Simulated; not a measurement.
# AgCd2Ce, a composed functional: a self-consistent calculation at fixed positions

Program: an electronic-structure code (development build), plane waves with its own PAW datasets. The cell is strained, with displaced atoms. It was generated, and needn't be a real material.

## Input

Lengths are in Å, energies in eV and positions fractional. Keys for the starting density, mixing and convergence are left out.

```yaml
crystal:
  lattice:
    - [-0.105365, 3.297473, 3.29401]
    - [3.197548, -0.023367, 3.212013]
    - [3.234186, 3.252113, -0.060006]
  atoms:
    - { symbol: Ag, position: [0.987406, 0.977153, 0.12141] }
    - { symbol: Cd, position: [0.27217, 0.233567, 0.23556] }
    - { symbol: Cd, position: [0.751996, 0.75269, 0.787854] }
    - { symbol: Ce, position: [0.510211, 0.523431, 0.515812] }
kpoints:
  mp_grid: { grid: [3, 3, 3], shift: [0, 0, 0] }
magnetization:
  spin_polarized: false
scf:
  occupations: { method: cold, width: 0.0344 }
hamiltonian:
  pseudopotentials: { kind: paw }
  xc:
    exchange: pbe
    correlation: pbe
    exx: { coeff: 0.371, omega: 0.32 }
basis:
  ecutwfc: 420
```

## Result

The hybrid ran on the mesh above. Its free energy and density were then corrected to a 5×5×5 mesh, by adding the change that a PBE run showed between the two meshes.

- Free energy: -30692.9554 eV per cell, -7673.2388 eV per atom (its zero depends on the PAW datasets)
- Valence electrons: 71
- k-points at the start of the run: 14
- Spin: not polarised

Electrons near each atom are the smooth valence density's integral over a sphere (radii in Å: Ag 1.40, Cd 1.40, Ce 1.40). The spheres may overlap, only waves up to 11 Å⁻¹ are summed, and the values aren't ionic charges.

| Atom | Electrons |
|---|---|
| Ag 1 | 18.48 |
| Cd 2 | 19.28 |
| Cd 3 | 19.24 |
| Ce 4 | 9.58 |

Long-wave Fourier components of the smooth valence density, as its integral over the cell times exp(-iG·r), in electrons:

| h k l | d, Å | Re | Im |
|---|---|---|---|
| 1 0 0 | 3.876 | 6.30 | 1.73 |
| 0 0 1 | 3.805 | 9.33 | -9.87 |
| 0 1 0 | 3.749 | 10.1 | 3.08 |
| 1 1 1 | 3.713 | 1.72 | -5.05 |
| 1 0 1 | 3.286 | -12.6 | -5.10 |
| 1 1 0 | 3.281 | -10.4 | 2.81 |
| 0 1 1 | 3.266 | -11.9 | -8.19 |
| 1 0 -1 | 2.366 | 30.8 | 7.67 |
| 1 -1 0 | 2.341 | 34.1 | -3.04 |
| 2 1 1 | 2.329 | 32.6 | -9.29 |
| 0 1 -1 | 2.315 | 29.8 | 10.3 |
| 1 1 2 | 2.293 | 24.6 | -14.0 |
| 1 2 1 | 2.266 | 31.6 | -6.03 |
| 2 1 0 | 2.009 | 7.91 | 2.73 |

This state isn't known to be the ground state.
